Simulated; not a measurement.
# S3Tm3, r2SCAN: a self-consistent calculation at fixed positions

Program: an electronic-structure code (development build), plane waves with its own PAW datasets. The system is an isolated atom, molecule or cluster in a periodic box.

## Input

Lengths are in Å, energies in eV and positions fractional. Keys for the starting density, mixing and convergence are left out.

```yaml
crystal:
  lattice:
    - [9.810725, 0.0, 0.0]
    - [0.0, 14.052887, 0.0]
    - [0.0, 0.0, 14.636946]
  atoms:
    - { symbol: S, position: [0.436698852, 0.568071058, 0.528178438] }
    - { symbol: Tm, position: [0.512902315, 0.591909356, 0.707293275] }
    - { symbol: Tm, position: [0.471737074, 0.695127955, 0.382144642] }
    - { symbol: Tm, position: [0.51925258, 0.424272462, 0.434178412] }
    - { symbol: S, position: [0.563301148, 0.304872045, 0.571159691] }
    - { symbol: S, position: [0.529387817, 0.536477561, 0.292706725] }
kpoints:
  mp_grid: { grid: [1, 1, 1], shift: [0.0, 0.0, 0.0] }
magnetization:
  spin_polarized: false
scf:
  occupations: { method: fermi_dirac, width: 0.0261 }
  lower_state_search: standard
hamiltonian:
  pseudopotentials: { kind: paw }
  xc: r2scan
total_charge: 1
basis:
  ecutwfc: 500
```

## Result

- Free energy: -41481.2060 eV per cell, -6913.5343 eV per atom (its zero depends on the PAW datasets)
- Energy extrapolated to zero smearing: -41481.1232 eV per cell
- Valence electrons: 86
- k-points at the start of the run: 1
- Spin: not polarised

Electrons near each atom are the smooth valence density's integral over a sphere (radii in Å: S 1.32, Tm 1.40). The spheres may overlap, only waves up to 11 Å⁻¹ are summed, and the values aren't ionic charges.

| Atom | Electrons |
|---|---|
| S 1 | 5.34 |
| Tm 2 | 20.80 |
| Tm 3 | 20.81 |
| Tm 4 | 20.81 |
| S 5 | 5.06 |
| S 6 | 5.28 |

Long-wave Fourier components of the smooth valence density, as its integral over the cell times exp(-iG·r), in electrons:

| h k l | d, Å | Re | Im |
|---|---|---|---|
| 0 0 1 | 14.637 | -55.5 | -4.73 |
| 0 1 0 | 14.053 | -59.0 | 20.3 |
| 0 1 1 | 10.137 | 38.4 | -7.47 |
| 0 1 -1 | 10.137 | 34.7 | -5.97 |
| 1 0 0 | 9.811 | -80.4 | 1.68 |
| 1 0 1 | 8.149 | 49.0 | 4.26 |
| 1 0 -1 | 8.149 | 54.2 | -4.56 |
| 1 1 0 | 8.044 | 61.8 | -22.0 |
| 1 -1 0 | 8.044 | 48.8 | 17.6 |
| 0 0 2 | 7.319 | 2.40 | 21.4 |
| 1 1 1 | 7.050 | -41.0 | 5.82 |
| 1 1 -1 | 7.050 | -39.1 | 8.52 |
| 1 -1 1 | 7.050 | -26.4 | -2.81 |
| 1 -1 -1 | 7.050 | -29.6 | -9.48 |

This state isn't known to be the ground state.
